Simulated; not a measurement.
# IrLi2Pd, revPBE: a self-consistent calculation at fixed positions

Program: an electronic-structure code (development build), plane waves with its own PAW datasets. The cell is a known structure type with other elements put in, then strained and with its atoms displaced. It was generated, and needn't be a real material.

## Input

Lengths are in Å, energies in eV and positions fractional. Keys for the starting density, mixing and convergence are left out.

```yaml
crystal:
  lattice:
    - [-0.025612, 2.999476, 2.91468]
    - [2.91551, -0.052492, 2.94156]
    - [2.953734, 3.064581, -0.090717]
  atoms:
    - { symbol: Ir, position: [0.970029, 0.050496, 0.055226] }
    - { symbol: Li, position: [0.223791, 0.283337, 0.304851] }
    - { symbol: Li, position: [0.574494, 0.426468, 0.529311] }
    - { symbol: Pd, position: [0.781087, 0.752508, 0.780948] }
kpoints:
  mp_grid: { grid: [5, 5, 5], shift: [0.5, 0.0, 0.5] }
magnetization:
  spin_polarized: false
scf:
  occupations: { method: fermi_dirac }
  lower_state_search: "off"
hamiltonian:
  pseudopotentials: { kind: paw }
  xc: revpbe
basis:
  ecutwfc: 420
```

## Result

- Free energy: -19333.3419 eV per cell, -4833.3355 eV per atom (its zero depends on the PAW datasets)
- Energy extrapolated to zero smearing: -19333.2565 eV per cell
- Valence electrons: 41
- k-points at the start of the run: 63
- Spin: not polarised

Electrons near each atom are the smooth valence density's integral over a sphere (radii in Å: Ir 1.40, Li 1.40, Pd 1.40). The spheres may overlap, only waves up to 11 Å⁻¹ are summed, and the values aren't ionic charges.

| Atom | Electrons |
|---|---|
| Ir 1 | 16.00 |
| Li 2 | 3.19 |
| Li 3 | 3.24 |
| Pd 4 | 17.48 |

Long-wave Fourier components of the smooth valence density, as its integral over the cell times exp(-iG·r), in electrons:

| h k l | d, Å | Re | Im |
|---|---|---|---|
| 0 0 1 | 3.529 | 10.5 | 7.28 |
| 0 1 0 | 3.468 | 8.70 | 6.38 |
| 1 0 0 | 3.430 | 12.0 | 13.6 |
| 1 1 1 | 3.390 | 3.63 | -14.5 |
| 1 0 1 | 3.057 | -1.24 | 2.07 |
| 1 1 0 | 2.971 | -1.47 | 1.23 |
| 0 1 1 | 2.947 | -3.33 | -2.19 |
| 0 1 -1 | 2.173 | 17.5 | 2.81 |
| 1 1 2 | 2.125 | 13.5 | -10.7 |
| 1 -1 0 | 2.118 | 15.6 | 0.95 |
| 1 0 -1 | 2.115 | 16.1 | 3.49 |
| 2 1 1 | 2.090 | 15.0 | -7.43 |
| 1 2 1 | 2.070 | 14.0 | -7.93 |
| 1 0 2 | 1.858 | 0.47 | -5.57 |

This state isn't known to be the ground state.
